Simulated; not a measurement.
# KCrSe2, HSE06: a self-consistent calculation at fixed positions

Program: an electronic-structure code (development build), plane waves with its own PAW datasets. The cell is a known structure type with other elements put in, at an estimated volume. It was generated, and needn't be a real material.

## Input

Lengths are in Å, energies in eV and positions fractional. Keys for the starting density, mixing and convergence are left out.

```yaml
crystal:
  lattice:
    - [1.988003, 3.443315, 0.0]
    - [-1.988003, 3.443315, 0.0]
    - [0.0, -2.295543, 7.186138]
  atoms:
    - { symbol: K, position: [0.5, 0.5, 0.5] }
    - { symbol: Cr, position: [0.0, 0.0, 0.0], spin: 3.0 }
    - { symbol: Se, position: [0.2655, 0.2655, 0.7965] }
    - { symbol: Se, position: [0.7345, 0.7345, 0.2035] }
kpoints:
  mp_grid: { grid: [3, 3, 2], shift: [0, 0, 0] }
magnetization:
  spin_polarized: true
scf:
  occupations: { method: cold, width: 0.0122 }
hamiltonian:
  pseudopotentials: { kind: paw }
  xc: hse06
basis:
  ecutwfc: 420
```

## Result

The hybrid ran on the mesh above. Its free energy and density were then corrected to a 5×5×3 mesh, by adding the change that a PBE run showed between the two meshes.

- Free energy: -15860.3478 eV per cell, -3965.0869 eV per atom (its zero depends on the PAW datasets)
- Valence electrons: 55
- k-points at the start of the run: 8
- Spin: collinear
- Total spin moment of the cell: about 3.0 μB

Electrons near each atom are the smooth valence density's integral over a sphere (radii in Å: K 1.40, Cr 1.40, Se 1.40). The spheres may overlap, only waves up to 11 Å⁻¹ are summed, and the values aren't ionic charges. The spin moments are the program's own, from other spheres that don't overlap.

| Atom | Electrons | Spin moment, μB |
|---|---|---|
| K 1 | 7.91 | -0.02 |
| Cr 2 | 12.77 | 3.32 |
| Se 3 | 15.04 | -0.22 |
| Se 4 | 15.04 | -0.22 |

Long-wave Fourier components of the smooth valence density, as its integral over the cell times exp(-iG·r), in electrons:

| h k l | d, Å | Re | Im |
|---|---|---|---|
| 0 0 1 | 7.186 | 13.5 | 0.00 |
| 0 0 2 | 3.593 | -4.19 | 0.00 |
| 0 1 0 | 3.400 | 2.09 | 0.00 |
| 1 1 -1 | 3.400 | 2.09 | 0.00 |
| 1 0 0 | 3.400 | 2.09 | 0.00 |
| 1 1 0 | 3.280 | -7.42 | 0.00 |
| 0 1 -1 | 3.280 | -7.42 | 0.00 |
| 1 0 -1 | 3.280 | -7.42 | 0.00 |
| 0 1 1 | 2.902 | 33.7 | 0.00 |
| 1 1 -2 | 2.902 | 33.7 | 0.00 |
| 1 0 1 | 2.902 | 33.7 | 0.00 |
| 0 1 -2 | 2.691 | -5.34 | 0.00 |
| 1 1 1 | 2.691 | -5.34 | 0.00 |
| 1 0 -2 | 2.691 | -5.34 | 0.00 |

This state isn't known to be the ground state.
